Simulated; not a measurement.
# TiRb2F6, a composed functional: a self-consistent calculation at fixed positions

Program: an electronic-structure code (development build), plane waves with its own PAW datasets. The cell is a known structure type with other elements put in, at an estimated volume. It was generated, and needn't be a real material.

## Input

Lengths are in Å, energies in eV and positions fractional. Keys for the starting density, mixing and convergence are left out.

```yaml
crystal:
  lattice:
    - [0.0, 4.14821126, 4.14821126]
    - [4.14821126, 0.0, 4.14821126]
    - [4.14821126, 4.14821126, 0.0]
  atoms:
    - { symbol: Ti, position: [0.0, 0.0, 0.0] }
    - { symbol: Rb, position: [0.25, 0.25, 0.25] }
    - { symbol: Rb, position: [0.75, 0.75, 0.75] }
    - { symbol: F, position: [0.7905, 0.2095, 0.2095] }
    - { symbol: F, position: [0.2095, 0.7905, 0.2095] }
    - { symbol: F, position: [0.2095, 0.7905, 0.7905] }
    - { symbol: F, position: [0.7905, 0.2095, 0.7905] }
    - { symbol: F, position: [0.2095, 0.2095, 0.7905] }
    - { symbol: F, position: [0.7905, 0.7905, 0.2095] }
kpoints:
  mp_grid: { grid: [4, 4, 4], shift: [0.0, 0.0, 0.0] }
magnetization:
  spin_polarized: false
scf:
  occupations: { method: fermi_dirac }
  lower_state_search: "off"
hamiltonian:
  pseudopotentials: { kind: paw }
  xc: { exchange: { b88: 0.18, slater: 0.82 }, correlation: lda }
basis:
  ecutwfc: 420
```

## Result

- Free energy: -13661.6454 eV per cell, -1517.9606 eV per atom (its zero depends on the PAW datasets)
- Energy extrapolated to zero smearing: -13661.6454 eV per cell
- Valence electrons: 72
- k-points at the start of the run: 8
- Spin: not polarised

Electrons near each atom are the smooth valence density's integral over a sphere (radii in Å: Ti 1.40, Rb 1.40, F 0.96). The spheres may overlap, only waves up to 11 Å⁻¹ are summed, and the values aren't ionic charges.

| Atom | Electrons |
|---|---|
| Ti 1 | 14.88 |
| Rb 2 | 7.46 |
| Rb 3 | 7.46 |
| F 4 | 6.79 |
| F 5 | 6.79 |
| F 6 | 6.79 |
| F 7 | 6.79 |
| F 8 | 6.79 |
| F 9 | 6.79 |

Long-wave Fourier components of the smooth valence density, as the integral over the cell of the density times exp(-iG·r), in electrons:

| h k l | d, Å | Re | Im |
|---|---|---|---|
| 0 0 1 | 4.790 | 19.0 | 0.00 |
| 0 1 0 | 4.790 | 19.0 | 0.00 |
| 1 0 0 | 4.790 | 19.0 | 0.00 |
| 1 1 1 | 4.790 | 19.0 | 0.00 |
| 0 1 1 | 4.148 | 11.3 | 0.00 |
| 1 0 1 | 4.148 | 11.3 | 0.00 |
| 1 1 0 | 4.148 | 11.3 | 0.00 |
| 1 2 1 | 2.933 | 7.07 | 0.00 |
| 2 1 1 | 2.933 | 7.07 | 0.00 |
| 0 1 -1 | 2.933 | 7.07 | 0.00 |
| 1 0 -1 | 2.933 | 7.07 | 0.00 |
| 1 1 2 | 2.933 | 7.07 | 0.00 |
| 1 -1 0 | 2.933 | 7.07 | 0.00 |
| 0 1 2 | 2.502 | 4.30 | 0.00 |

This state isn't known to be the ground state.
